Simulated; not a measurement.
# Cd3CsSi, r2SCAN: a self-consistent calculation at fixed positions

Program: an electronic-structure code (development build), plane waves with its own PAW datasets. The cell is a known structure type with other elements put in, then strained and with its atoms displaced. It was generated, and needn't be a real material.

## Input

Lengths are in Å, energies in eV and positions fractional. Keys for the starting density, mixing and convergence are left out.

```yaml
crystal:
  lattice:
    - [3.696391, 2.137602, 3.146499]
    - [-3.672352, 2.136895, 3.118576]
    - [0.011407, -4.306134, 3.154115]
  atoms:
    - { symbol: Cd, position: [0.508573, 0.996378, 0.504425] }
    - { symbol: Cd, position: [0.513061, 0.496231, 0.998928] }
    - { symbol: Cd, position: [0.007002, 0.509641, 0.52005] }
    - { symbol: Cs, position: [0.018532, 0.01538, 0.013182] }
    - { symbol: Si, position: [0.529159, 0.533904, 0.536601] }
kpoints:
  mp_grid: { grid: [4, 4, 4], shift: [0.5, 0.0, 0.5] }
magnetization:
  spin_polarized: false
scf:
  occupations: { method: gaussian, width: 0.1499 }
  lower_state_search: "off"
hamiltonian:
  pseudopotentials: { kind: paw }
  xc: r2scan
basis:
  ecutwfc: 500
```

## Result

- Free energy: -31127.7950 eV per cell, -6225.5590 eV per atom (its zero depends on the PAW datasets)
- Energy extrapolated to zero smearing: -31127.7679 eV per cell
- Valence electrons: 73
- k-points at the start of the run: 32
- Spin: not polarised

Electrons near each atom are the smooth valence density's integral over a sphere (radii in Å: Cd 1.40, Cs 1.40, Si 1.40). The spheres may overlap, only waves up to 11 Å⁻¹ are summed, and the values aren't ionic charges.

| Atom | Electrons |
|---|---|
| Cd 1 | 18.78 |
| Cd 2 | 18.80 |
| Cd 3 | 18.79 |
| Cs 4 | 6.70 |
| Si 5 | 3.35 |

Long-wave Fourier components of the smooth valence density, as its integral over the cell times exp(-iG·r), in electrons:

| h k l | d, Å | Re | Im |
|---|---|---|---|
| 0 0 1 | 5.335 | -13.9 | 2.90 |
| 1 0 0 | 5.300 | -14.0 | 1.38 |
| 0 1 0 | 5.267 | -14.1 | 1.03 |
| 1 0 1 | 3.810 | -9.25 | 0.92 |
| 1 1 0 | 3.790 | -9.37 | -0.43 |
| 0 1 1 | 3.787 | -9.71 | -4.79 |
| 1 0 -1 | 3.711 | -9.14 | -0.36 |
| 0 1 -1 | 3.711 | -9.22 | -0.07 |
| 1 -1 0 | 3.684 | -9.26 | -0.72 |
| 1 1 1 | 3.140 | 43.3 | -4.92 |
| 1 1 -1 | 3.042 | 42.7 | -0.84 |
| 1 -1 1 | 3.037 | 42.5 | -4.35 |
| 1 -1 -1 | 3.026 | 42.4 | -0.36 |
| 0 0 2 | 2.667 | 39.4 | -4.29 |

This state isn't known to be the ground state.
